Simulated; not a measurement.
# RbPbF3, r2SCAN: a self-consistent calculation at fixed positions

Program: an electronic-structure code (development build), plane waves with its own PAW datasets. The cell is a known structure type with other elements put in, then strained and with its atoms displaced. It was generated, and needn't be a real material.

## Input

Lengths are in Å, energies in eV and positions fractional. Keys for the starting density, mixing and convergence are left out.

```yaml
crystal:
  lattice:
    - [4.370075, -0.007359, 0.078854]
    - [-0.007359, 4.528605, -0.079773]
    - [0.078854, -0.079773, 4.509365]
  atoms:
    - { symbol: Rb, position: [0.990204, 0.995982, 0.996823] }
    - { symbol: Pb, position: [0.513655, 0.509546, 0.537898] }
    - { symbol: F, position: [0.988782, 0.486014, 0.508478] }
    - { symbol: F, position: [0.518941, 0.01289, 0.483125] }
    - { symbol: F, position: [0.486727, 0.521898, 0.017546] }
kpoints:
  mp_grid: { grid: [4, 4, 4], shift: [0.0, 0.5, 0.0] }
magnetization:
  spin_polarized: false
scf:
  occupations: { method: cold, width: 0.0145 }
  lower_state_search: "off"
hamiltonian:
  pseudopotentials: { kind: paw }
  xc: r2scan
basis:
  ecutwfc: 500
```

## Result

- Free energy: -17631.5972 eV per cell, -3526.3194 eV per atom (its zero depends on the PAW datasets)
- Energy extrapolated to zero smearing: -17631.5972 eV per cell
- Valence electrons: 44
- k-points at the start of the run: 32
- Spin: not polarised

Electrons near each atom are the smooth valence density's integral over a sphere (radii in Å: Rb 1.40, Pb 1.40, F 0.96). The spheres may overlap, only waves up to 11 Å⁻¹ are summed, and the values aren't ionic charges.

| Atom | Electrons |
|---|---|
| Rb 1 | 7.45 |
| Pb 2 | 12.17 |
| F 3 | 6.79 |
| F 4 | 6.75 |
| F 5 | 6.76 |

Long-wave Fourier components of the smooth valence density, as the integral over the cell of the density times exp(-iG·r), in electrons:

| h k l | d, Å | Re | Im |
|---|---|---|---|
| 0 1 0 | 4.527 | -10.4 | 0.58 |
| 0 0 1 | 4.505 | -10.2 | 1.46 |
| 1 0 0 | 4.368 | -10.4 | 1.85 |
| 0 1 -1 | 3.251 | 6.83 | 3.49 |
| 1 0 1 | 3.193 | 6.33 | -2.15 |
| 1 -1 0 | 3.147 | 6.46 | 1.59 |
| 1 1 0 | 3.139 | 6.67 | -0.81 |
| 0 1 1 | 3.138 | 6.38 | -0.67 |
| 1 0 -1 | 3.082 | 6.31 | -1.66 |
| 1 -1 1 | 2.643 | 12.5 | 2.42 |
| 1 1 1 | 2.577 | 12.4 | 1.96 |
| 1 1 -1 | 2.575 | 11.8 | -0.56 |
| 1 -1 -1 | 2.521 | 11.7 | -0.21 |
| 0 2 0 | 2.263 | 21.2 | -1.71 |

This state isn't known to be the ground state.
